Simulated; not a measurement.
# La2Fe2Ge6, PBE +U: a self-consistent calculation at fixed positions

Program: an electronic-structure code (development build), plane waves with its own PAW datasets. The cell is strained, with displaced atoms. It was generated, and needn't be a real material.

## Input

Lengths are in Å, energies in eV and positions fractional. Keys for the starting density, mixing and convergence are left out.

```yaml
crystal:
  lattice:
    - [-2.201284, 6.604259, 5.064786]
    - [4.369879, -0.005484, -0.007108]
    - [2.190315, 2.142978, -4.992831]
  atoms:
    - { symbol: La, position: [0.003919, 0.997307, 0.004177] }
    - { symbol: La, position: [0.493322, 0.999846, 0.495259] }
    - { symbol: Fe, position: [0.328833, 0.650367, 0.009206] }
    - { symbol: Fe, position: [0.834236, 0.662542, 0.509538] }
    - { symbol: Ge, position: [0.220466, 0.437233, 0.356148] }
    - { symbol: Ge, position: [0.721327, 0.429025, 0.850185] }
    - { symbol: Ge, position: [0.371942, 0.254092, 0.864749] }
    - { symbol: Ge, position: [0.877947, 0.260973, 0.356829] }
    - { symbol: Ge, position: [0.125613, 0.746312, 0.617664] }
    - { symbol: Ge, position: [0.629395, 0.751412, 0.122431] }
kpoints:
  mp_grid: { grid: [3, 5, 4], shift: [0.5, 0.0, 0.5] }
magnetization:
  spin_polarized: false
scf:
  occupations: { method: gaussian, width: 0.0313 }
  lower_state_search: "off"
hamiltonian:
  pseudopotentials: { kind: paw }
  xc: pbe
  hubbard:
    projectors: all-electron-ortho-atomic
    sites: [{ species: Fe, l: d, u_eff: 5.1 }]
basis:
  ecutwfc: 420
```

## Result

- Free energy: -47226.0870 eV per cell, -4722.6087 eV per atom (its zero depends on the PAW datasets)
- Energy extrapolated to zero smearing: -47226.0859 eV per cell
- Valence electrons: 138
- k-points at the start of the run: 30
- Spin: not polarised

Electrons near each atom are the smooth valence density's integral over a sphere (radii in Å: La 1.40, Fe 1.40, Ge 1.40). The spheres may overlap, only waves up to 11 Å⁻¹ are summed, and the values aren't ionic charges.

| Atom | Electrons |
|---|---|
| La 1 | 8.27 |
| La 2 | 8.25 |
| Fe 3 | 16.15 |
| Fe 4 | 16.16 |
| Ge 5 | 13.05 |
| Ge 6 | 13.00 |
| Ge 7 | 13.03 |
| Ge 8 | 13.01 |
| Ge 9 | 13.05 |
| Ge 10 | 12.98 |

Eigenvalues of the Hubbard occupation matrices (for one spin):

- Fe 3 3d: 0.59 0.69 0.72 0.77 0.84
- Fe 4 3d: 0.61 0.70 0.70 0.78 0.84

Long-wave Fourier components of the smooth valence density, as its integral over the cell times exp(-iG·r), in electrons:

| h k l | d, Å | Re | Im |
|---|---|---|---|
| 1 0 0 | 8.064 | 1.11 | -1.00 |
| 0 0 1 | 5.265 | -0.14 | -0.78 |
| 1 0 -1 | 5.007 | -29.3 | -4.37 |
| 2 0 0 | 4.032 | -23.4 | 15.0 |
| 1 -1 -1 | 4.010 | -21.6 | 14.1 |
| 0 1 0 | 4.000 | -24.3 | 13.2 |
| 1 0 1 | 3.984 | -20.7 | -12.2 |
| 1 -1 0 | 3.833 | -0.21 | -0.05 |
| 0 1 1 | 3.830 | 0.51 | -1.48 |
| 2 0 -1 | 3.664 | -1.40 | 0.44 |
| 2 -1 -1 | 3.391 | -1.37 | -1.84 |
| 1 1 0 | 3.377 | -0.72 | 1.25 |
| 2 -1 0 | 3.095 | 12.1 | -2.17 |
| 1 1 1 | 3.087 | 12.1 | -1.61 |

This state isn't known to be the ground state.
